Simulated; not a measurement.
# AuAgCs2Cl6, r2SCAN: a self-consistent calculation at fixed positions

Program: an electronic-structure code (development build), plane waves with its own PAW datasets. The cell is strained, with displaced atoms. It was generated, and needn't be a real material.

## Input

Lengths are in Å, energies in eV and positions fractional. Keys for the starting density, mixing and convergence are left out.

```yaml
crystal:
  lattice:
    - [0.102184, 7.445258, 0.1055]
    - [7.477427, 0.102184, -0.226989]
    - [3.959124, 3.695025, -5.423938]
  atoms:
    - { symbol: Au, position: [0.010212, 0.010092, 0.99296] }
    - { symbol: Ag, position: [0.477502, 0.488079, 0.010436] }
    - { symbol: Cs, position: [0.755056, 0.268784, 0.50681] }
    - { symbol: Cs, position: [0.24628, 0.760198, 0.518861] }
    - { symbol: Cl, position: [0.255129, 0.278085, 0.449057] }
    - { symbol: Cl, position: [0.740659, 0.744029, 0.528509] }
    - { symbol: Cl, position: [0.25007, 0.228402, 0.978775] }
    - { symbol: Cl, position: [0.249258, 0.802055, 0.976028] }
    - { symbol: Cl, position: [0.790081, 0.802851, 0.992085] }
    - { symbol: Cl, position: [0.772481, 0.227725, 0.994306] }
kpoints:
  mp_grid: { grid: [3, 3, 4], shift: [0.0, 0.0, 0.5] }
magnetization:
  spin_polarized: false
scf:
  occupations: { method: fermi_dirac }
  lower_state_search: "off"
hamiltonian:
  pseudopotentials: { kind: paw }
  xc: r2scan
basis:
  ecutwfc: 500
```

## Result

- Free energy: -38653.2573 eV per cell, -3865.3257 eV per atom (its zero depends on the PAW datasets)
- Energy extrapolated to zero smearing: -38653.2509 eV per cell
- Valence electrons: 98
- k-points at the start of the run: 18
- Spin: not polarised

Electrons near each atom are the smooth valence density's integral over a sphere (radii in Å: Au 1.40, Ag 1.40, Cs 1.40, Cl 1.28). The spheres may overlap, only waves up to 11 Å⁻¹ are summed, and the values aren't ionic charges.

| Atom | Electrons |
|---|---|
| Au 1 | 17.91 |
| Ag 2 | 17.92 |
| Cs 3 | 6.68 |
| Cs 4 | 6.67 |
| Cl 5 | 6.25 |
| Cl 6 | 6.20 |
| Cl 7 | 6.23 |
| Cl 8 | 6.24 |
| Cl 9 | 6.25 |
| Cl 10 | 6.22 |

Long-wave Fourier components of the smooth valence density, as the integral over the cell of the density times exp(-iG·r), in electrons:

| h k l | d, Å | Re | Im |
|---|---|---|---|
| 0 1 1 | 6.311 | 3.17 | -0.49 |
| 1 0 0 | 6.198 | 1.96 | -3.69 |
| 1 0 1 | 6.026 | 0.89 | -1.86 |
| 0 1 0 | 5.951 | 3.47 | -2.70 |
| 0 0 1 | 5.354 | 31.5 | 1.91 |
| 1 1 1 | 5.347 | 32.5 | 4.04 |
| 1 -1 0 | 5.196 | 31.9 | 0.39 |
| 1 -1 -1 | 3.855 | 27.9 | 2.21 |
| 1 1 2 | 3.828 | 28.8 | -1.72 |
| 1 1 0 | 3.740 | 27.5 | 1.52 |
| 0 2 1 | 3.732 | 29.1 | -1.14 |
| 2 0 1 | 3.720 | 27.6 | 3.83 |
| 1 -1 1 | 3.614 | 27.8 | -1.07 |
| 0 1 2 | 3.301 | 5.91 | 1.52 |

This state isn't known to be the ground state.
